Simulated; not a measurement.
# Rh3Sc, r2SCAN: a self-consistent calculation at fixed positions

Program: an electronic-structure code (development build), plane waves with its own PAW datasets. The cell is a slab in vacuum. It was generated, and needn't be a real material.

## Input

Lengths are in Å, energies in eV and positions fractional. Keys for the starting density, mixing and convergence are left out.

```yaml
crystal:
  lattice:
    - [3.925674, 0.0, 0.0]
    - [0.010495, -3.850465, 0.0]
    - [0.0, 0.0, 19.21626422]
  atoms:
    - { symbol: Rh, position: [0.482235, 0.992308, 0.44643269] }
    - { symbol: Rh, position: [0.997705, 0.505081, 0.44233364] }
    - { symbol: Rh, position: [0.495925, 0.497415, 0.55526611] }
    - { symbol: Sc, position: [0.020631, 0.023146, 0.55766637] }
kpoints:
  mp_grid: { grid: [5, 5, 1], shift: [0.5, 0.0, 0.0] }
magnetization:
  spin_polarized: false
scf:
  occupations: { method: fermi_dirac }
  lower_state_search: "off"
hamiltonian:
  pseudopotentials: { kind: paw }
  xc: r2scan
efield:
  axis: 3
  dipole_correction: true
  amplitude: -0.044
basis:
  ecutwfc: 500
```

## Result

- Free energy: -21383.9192 eV per cell, -5345.9798 eV per atom (its zero depends on the PAW datasets)
- Energy extrapolated to zero smearing: -21383.7912 eV per cell
- Valence electrons: 62
- k-points at the start of the run: 13
- Spin: not polarised

Electrons near each atom are the smooth valence density's integral over a sphere (radii in Å: Rh 1.40, Sc 1.40). The spheres may overlap, only waves up to 11 Å⁻¹ are summed, and the values aren't ionic charges.

| Atom | Electrons |
|---|---|
| Rh 1 | 16.04 |
| Rh 2 | 16.01 |
| Rh 3 | 16.17 |
| Sc 4 | 9.50 |

Long-wave Fourier components of the smooth valence density, as the integral over the cell of the density times exp(-iG·r), in electrons:

| h k l | d, Å | Re | Im |
|---|---|---|---|
| 0 0 1 | 19.216 | -57.4 | -1.96 |
| 0 0 2 | 9.608 | 44.9 | 3.67 |
| 0 0 3 | 6.405 | -27.4 | -4.84 |
| 0 0 4 | 4.804 | 8.66 | 5.28 |
| 1 0 0 | 3.926 | -5.32 | -2.59 |
| 0 1 0 | 3.850 | -5.39 | -0.30 |
| 1 0 1 | 3.846 | 5.13 | 0.33 |
| 1 0 -1 | 3.846 | 5.02 | 4.50 |
| 0 0 5 | 3.843 | 8.02 | -4.96 |
| 0 1 1 | 3.775 | 5.72 | -1.18 |
| 0 1 -1 | 3.775 | 4.13 | 1.72 |
| 1 0 2 | 3.634 | -4.49 | 1.82 |
| 1 0 -2 | 3.634 | -4.30 | -5.65 |
| 0 1 2 | 3.574 | -5.09 | 2.52 |

This state isn't known to be the ground state.
